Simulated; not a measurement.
# Tl4Pt2Sr2, r2SCAN: a self-consistent calculation at fixed positions

Program: an electronic-structure code (development build), plane waves with its own PAW datasets. The cell is a known structure type with other elements put in, at an estimated volume. It was generated, and needn't be a real material.

## Input

Lengths are in Å, energies in eV and positions fractional. Keys for the starting density, mixing and convergence are left out.

```yaml
crystal:
  lattice:
    - [4.550549, 0.0, 0.0]
    - [2.275274, -5.570779, 0.0]
    - [0.0, 0.0, -8.246858]
  atoms:
    - { symbol: Tl, position: [0.14675, 0.7065, 0.44842] }
    - { symbol: Tl, position: [0.85325, 0.2935, 0.94842] }
    - { symbol: Tl, position: [0.85325, 0.2935, 0.55158] }
    - { symbol: Tl, position: [0.14675, 0.7065, 0.05158] }
    - { symbol: Pt, position: [0.28169, 0.43662, 0.75] }
    - { symbol: Pt, position: [0.71831, 0.56338, 0.25] }
    - { symbol: Sr, position: [0.43484, 0.13032, 0.25] }
    - { symbol: Sr, position: [0.56516, 0.86968, 0.75] }
kpoints:
  mp_grid: { grid: [4, 3, 3], shift: [0.5, 0.0, 0.0] }
magnetization:
  spin_polarized: false
scf:
  occupations: { method: fermi_dirac }
  lower_state_search: "off"
hamiltonian:
  pseudopotentials: { kind: paw }
  xc: r2scan
basis:
  ecutwfc: 500
```

## Result

- Free energy: -78022.6351 eV per cell, -9752.8294 eV per atom (its zero depends on the PAW datasets)
- Energy extrapolated to zero smearing: -78022.5915 eV per cell
- Valence electrons: 108
- k-points at the start of the run: 12
- Spin: not polarised

Electrons near each atom are the smooth valence density's integral over a sphere (radii in Å: Tl 1.40, Pt 1.40, Sr 1.40). The spheres may overlap, only waves up to 11 Å⁻¹ are summed, and the values aren't ionic charges.

| Atom | Electrons |
|---|---|
| Tl 1 | 11.35 |
| Tl 2 | 11.35 |
| Tl 3 | 11.35 |
| Tl 4 | 11.35 |
| Pt 5 | 16.97 |
| Pt 6 | 16.97 |
| Sr 7 | 8.01 |
| Sr 8 | 8.01 |

Long-wave Fourier components of the smooth valence density, as its integral over the cell times exp(-iG·r), in electrons:

| h k l | d, Å | Re | Im |
|---|---|---|---|
| 0 1 0 | 5.571 | -29.8 | 0.00 |
| 0 1 1 | 4.616 | 13.3 | 0.00 |
| 0 1 -1 | 4.616 | -13.3 | 0.00 |
| 1 1 0 | 4.213 | 5.23 | 0.00 |
| 1 0 0 | 4.213 | 5.23 | 0.00 |
| 0 0 2 | 4.123 | -11.0 | 0.00 |
| 1 1 1 | 3.752 | -12.3 | 0.00 |
| 1 1 -1 | 3.752 | 12.3 | 0.00 |
| 1 0 1 | 3.752 | 12.3 | 0.00 |
| 1 0 -1 | 3.752 | -12.3 | 0.00 |
| 0 1 2 | 3.314 | 8.44 | 0.00 |
| 0 1 -2 | 3.314 | 8.44 | 0.00 |
| 1 0 2 | 2.947 | 25.7 | 0.00 |
| 1 0 -2 | 2.947 | 25.7 | 0.00 |

This state isn't known to be the ground state.
